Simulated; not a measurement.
# O2Se2Y2, PBE: a self-consistent calculation at fixed positions

Program: an electronic-structure code (development build), plane waves with its own PAW datasets. The cell is a known structure type with other elements put in, then strained and with its atoms displaced. It was generated, and needn't be a real material.

## Input

Lengths are in Å, energies in eV and positions fractional. Keys for the starting density, mixing and convergence are left out.

```yaml
crystal:
  lattice:
    - [3.979692, -0.013999, -0.012498]
    - [-0.013999, 3.919935, -0.009091]
    - [-0.022357, -0.016261, 7.211548]
  atoms:
    - { symbol: O, position: [0.980785, 0.008997, 0.011808] }
    - { symbol: O, position: [0.491162, 0.486199, 0.010653] }
    - { symbol: Se, position: [0.006245, 0.490721, 0.626935] }
    - { symbol: Se, position: [0.512889, 0.023491, 0.364215] }
    - { symbol: "Y", position: [0.009482, 0.472996, 0.194118] }
    - { symbol: "Y", position: [0.463864, 0.002302, 0.812215] }
kpoints:
  mp_grid: { grid: [5, 5, 3], shift: [0.5, 0.0, 0.0] }
magnetization:
  spin_polarized: false
scf:
  occupations: { method: gaussian, width: 0.0421 }
  lower_state_search: "off"
hamiltonian:
  pseudopotentials: { kind: paw }
  xc: pbe
basis:
  ecutwfc: 420
```

## Result

- Free energy: -19778.2272 eV per cell, -3296.3712 eV per atom (its zero depends on the PAW datasets)
- Energy extrapolated to zero smearing: -19778.2242 eV per cell
- Valence electrons: 66
- k-points at the start of the run: 38
- Spin: not polarised

Electrons near each atom are the smooth valence density's integral over a sphere (radii in Å: O 0.95, Se 1.40, Y 1.40). The spheres may overlap, only waves up to 11 Å⁻¹ are summed, and the values aren't ionic charges.

| Atom | Electrons |
|---|---|
| O 1 | 5.60 |
| O 2 | 5.59 |
| Se 3 | 14.91 |
| Se 4 | 14.89 |
| Y 5 | 8.87 |
| Y 6 | 8.76 |

Long-wave Fourier components of the smooth valence density, as its integral over the cell times exp(-iG·r), in electrons:

| h k l | d, Å | Re | Im |
|---|---|---|---|
| 0 0 1 | 7.211 | -1.77 | -1.53 |
| 1 0 0 | 3.980 | 0.22 | -1.10 |
| 0 1 0 | 3.920 | -0.06 | -4.59 |
| 0 0 2 | 3.606 | -1.22 | -1.15 |
| 1 0 -1 | 3.494 | -2.74 | -6.83 |
| 1 0 1 | 3.475 | 1.31 | 5.57 |
| 0 1 -1 | 3.451 | 2.57 | 6.65 |
| 0 1 1 | 3.437 | -0.94 | -5.62 |
| 1 -1 0 | 2.803 | -21.5 | 0.90 |
| 1 1 0 | 2.783 | -21.2 | 1.48 |
| 1 0 -2 | 2.680 | 1.37 | 27.2 |
| 1 0 2 | 2.664 | 0.11 | -24.9 |
| 0 1 -2 | 2.660 | -1.23 | -25.4 |
| 0 1 2 | 2.648 | -0.52 | 26.0 |

This state isn't known to be the ground state.
